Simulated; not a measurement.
# Ir2Ho2, PBE +U: a self-consistent calculation at fixed positions

Program: an electronic-structure code (development build), plane waves with its own PAW datasets. The cell matches entry 2310186 of the Crystallography Open Database, at 1.021 times its volume per atom.

## Input

Lengths are in Å, energies in eV and positions fractional. Keys for the starting density, mixing and convergence are left out.

```yaml
crystal:
  lattice:
    - [3.40625286, 3.40625286, 0.0]
    - [0.0, 3.40625286, 3.40625286]
    - [3.40625286, 0.0, 3.40625286]
  atoms:
    - { symbol: Ir, position: [0.25, 0.25, 0.25], spin: 1.0 }
    - { symbol: Ir, position: [0.75, 0.75, 0.75], spin: 1.0 }
    - { symbol: Ho, position: [0.0, 0.0, 0.0], spin: 4.0 }
    - { symbol: Ho, position: [0.5, 0.5, 0.5], spin: 4.0 }
kpoints:
  mp_grid: { grid: [5, 5, 5], shift: [0.0, 0.0, 0.0] }
magnetization:
  spin_polarized: true
scf:
  occupations: { method: methfessel_paxton, width: 0.0617 }
hamiltonian:
  pseudopotentials: { kind: paw }
  xc: pbe
  hubbard:
    projectors: all-electron-ortho-atomic
    sites: [{ species: Ho, l: f, u_eff: 6.71 }]
basis:
  ecutwfc: 420
```

## Result

- Free energy: -46510.9424 eV per cell, -11627.7356 eV per atom (its zero depends on the PAW datasets)
- Energy extrapolated to zero smearing: -46510.9420 eV per cell
- Valence electrons: 76
- k-points at the start of the run: 63 (the crystal's symmetry wasn't imposed)
- Spin: collinear
- Total spin moment of the cell: about 7.8 μB

Electrons near each atom are the smooth valence density's integral over a sphere (radii in Å: Ir 1.40, Ho 1.40). The spheres may overlap, only waves up to 11 Å⁻¹ are summed, and the values aren't ionic charges. The spin moments are the program's own, from other spheres that don't overlap.

| Atom | Electrons | Spin moment, μB |
|---|---|---|
| Ir 1 | 15.91 | -0.20 |
| Ir 2 | 15.91 | -0.20 |
| Ho 3 | 18.97 | 4.04 |
| Ho 4 | 18.97 | 4.04 |

Long-wave Fourier components of the smooth valence density, as its integral over the cell times exp(-iG·r), in electrons:

| h k l | d, Å | Re | Im |
|---|---|---|---|
| 0 1 1 | 3.406 | 6.74 | 0.00 |
| 1 0 1 | 3.406 | 6.74 | 0.00 |
| 1 1 0 | 3.406 | 6.74 | 0.00 |
| 0 1 -1 | 2.409 | 37.7 | 0.00 |
| 1 0 -1 | 2.409 | 37.7 | 0.00 |
| 1 1 2 | 2.409 | 37.7 | 0.00 |
| 1 2 1 | 2.409 | 37.7 | 0.00 |
| 1 -1 0 | 2.409 | 37.7 | 0.00 |
| 2 1 1 | 2.409 | 37.7 | 0.00 |
| 0 0 2 | 1.967 | 7.24 | 0.00 |
| 0 2 0 | 1.967 | 7.25 | 0.00 |
| 2 0 0 | 1.967 | 7.25 | 0.00 |
| 2 2 2 | 1.967 | 7.24 | 0.00 |
| 0 2 2 | 1.703 | 22.7 | 0.00 |

This state isn't known to be the ground state. An open f shell has many self-consistent states, and a run often ends in a higher one.
